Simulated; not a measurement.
# KScLa2, r2SCAN: a self-consistent calculation at fixed positions

Program: an electronic-structure code (development build), plane waves with its own PAW datasets. The cell is a known structure type with other elements put in, at an estimated volume. It was generated, and needn't be a real material.

## Input

Lengths are in Å, energies in eV and positions fractional. Keys for the starting density, mixing and convergence are left out.

```yaml
crystal:
  lattice:
    - [2.100198, 3.637649, 0.0]
    - [-2.100198, 3.637649, 0.0]
    - [-2.100198, 1.212546, 7.73019]
  atoms:
    - { symbol: K, position: [0.5, 0.0, 0.5] }
    - { symbol: Sc, position: [0.0, 0.0, 0.0] }
    - { symbol: La, position: [0.2653, 0.4694, 0.7959] }
    - { symbol: La, position: [0.7347, 0.5306, 0.2041] }
kpoints:
  mp_grid: { grid: [5, 5, 3], shift: [0.0, 0.0, 0.0] }
magnetization:
  spin_polarized: false
scf:
  occupations: { method: gaussian, width: 0.0431 }
  lower_state_search: "off"
hamiltonian:
  pseudopotentials: { kind: paw }
  xc: r2scan
basis:
  ecutwfc: 500
```

## Result

- Free energy: -16208.3697 eV per cell, -4052.0924 eV per atom (its zero depends on the PAW datasets)
- Energy extrapolated to zero smearing: -16208.3663 eV per cell
- Valence electrons: 42
- k-points at the start of the run: 24
- Spin: not polarised

Electrons near each atom are the smooth valence density's integral over a sphere (radii in Å: K 1.40, Sc 1.40, La 1.40). The spheres may overlap, only waves up to 11 Å⁻¹ are summed, and the values aren't ionic charges.

| Atom | Electrons |
|---|---|
| K 1 | 7.97 |
| Sc 2 | 9.89 |
| La 3 | 8.39 |
| La 4 | 8.39 |

Long-wave Fourier components of the smooth valence density, as its integral over the cell times exp(-iG·r), in electrons:

| h k l | d, Å | Re | Im |
|---|---|---|---|
| 0 0 1 | 7.730 | 7.30 | 0.00 |
| 0 0 2 | 3.865 | 4.12 | 0.00 |
| 1 0 0 | 3.594 | 0.58 | 0.00 |
| 1 1 0 | 3.594 | 0.58 | 0.00 |
| 0 1 1 | 3.594 | 0.58 | 0.00 |
| 1 0 -1 | 3.471 | 2.99 | 0.00 |
| 1 1 1 | 3.471 | 2.99 | 0.00 |
| 0 1 0 | 3.471 | 3.00 | 0.00 |
| 1 0 1 | 3.081 | 18.9 | 0.00 |
| 1 1 -1 | 3.081 | 18.9 | 0.00 |
| 0 1 2 | 3.081 | 18.9 | 0.00 |
| 0 1 -1 | 2.862 | -2.21 | 0.00 |
| 1 1 2 | 2.862 | -2.21 | 0.00 |
| 1 0 -2 | 2.862 | -2.21 | 0.00 |

This state isn't known to be the ground state.
